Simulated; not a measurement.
# Se4Br4Te4, PBE: a self-consistent calculation at fixed positions

Program: an electronic-structure code (development build), plane waves with its own PAW datasets. The cell is a known structure type with other elements put in, then strained and with its atoms displaced. It was generated, and needn't be a real material.

## Input

Lengths are in Å, energies in eV and positions fractional. Keys for the starting density, mixing and convergence are left out.

```yaml
crystal:
  lattice:
    - [8.774787, 0.013986, -0.013237]
    - [0.016544, 10.365692, -0.010003]
    - [-0.006376, -0.004074, 4.227144]
  atoms:
    - { symbol: Se, position: [0.812906, 0.093649, 0.201397] }
    - { symbol: Se, position: [0.193002, 0.943202, 0.728526] }
    - { symbol: Se, position: [0.322646, 0.419156, 0.241303] }
    - { symbol: Se, position: [0.682628, 0.606965, 0.735098] }
    - { symbol: Br, position: [0.496183, 0.813084, 0.276217] }
    - { symbol: Br, position: [0.496255, 0.149863, 0.786054] }
    - { symbol: Br, position: [0.031775, 0.665556, 0.278926] }
    - { symbol: Br, position: [0.970564, 0.319127, 0.702872] }
    - { symbol: Te, position: [0.0871, 0.155279, 0.193179] }
    - { symbol: Te, position: [0.851025, 0.840567, 0.71854] }
    - { symbol: Te, position: [0.605783, 0.364988, 0.310908] }
    - { symbol: Te, position: [0.376715, 0.617534, 0.763899] }
kpoints:
  mp_grid: { grid: [2, 2, 4], shift: [0.5, 0.0, 0.5] }
magnetization:
  spin_polarized: false
scf:
  occupations: { method: fermi_dirac }
  lower_state_search: "off"
hamiltonian:
  pseudopotentials: { kind: paw }
  xc: pbe
basis:
  ecutwfc: 420
```

## Result

- Free energy: -60926.9968 eV per cell, -5077.2497 eV per atom (its zero depends on the PAW datasets)
- Energy extrapolated to zero smearing: -60926.8369 eV per cell
- Valence electrons: 156
- k-points at the start of the run: 8
- Spin: not polarised

Electrons near each atom are the smooth valence density's integral over a sphere (radii in Å: Se 1.40, Br 1.40, Te 1.40). The spheres may overlap, only waves up to 11 Å⁻¹ are summed, and the values aren't ionic charges.

| Atom | Electrons |
|---|---|
| Se 1 | 14.81 |
| Se 2 | 14.58 |
| Se 3 | 14.80 |
| Se 4 | 14.74 |
| Br 5 | 5.93 |
| Br 6 | 5.92 |
| Br 7 | 5.93 |
| Br 8 | 5.99 |
| Te 9 | 13.85 |
| Te 10 | 13.74 |
| Te 11 | 13.86 |
| Te 12 | 13.79 |

Long-wave Fourier components of the smooth valence density, as its integral over the cell times exp(-iG·r), in electrons:

| h k l | d, Å | Re | Im |
|---|---|---|---|
| 0 1 0 | 10.366 | -2.43 | -1.52 |
| 1 0 0 | 8.775 | -2.81 | 2.67 |
| 1 1 0 | 6.708 | 31.7 | -1.23 |
| 1 -1 0 | 6.687 | 37.3 | 6.99 |
| 0 2 0 | 5.183 | 4.40 | -7.53 |
| 1 2 0 | 4.469 | 3.37 | -16.2 |
| 1 -2 0 | 4.456 | -14.8 | -6.99 |
| 2 0 0 | 4.387 | -12.7 | 2.70 |
| 0 0 1 | 4.227 | -1.78 | 1.60 |
| 2 1 0 | 4.045 | -15.6 | -10.7 |
| 2 -1 0 | 4.036 | 8.64 | 6.68 |
| 0 1 -1 | 3.917 | 49.7 | -8.70 |
| 0 1 1 | 3.912 | -37.5 | -3.20 |
| 1 0 -1 | 3.813 | 5.00 | -1.55 |

This state isn't known to be the ground state.
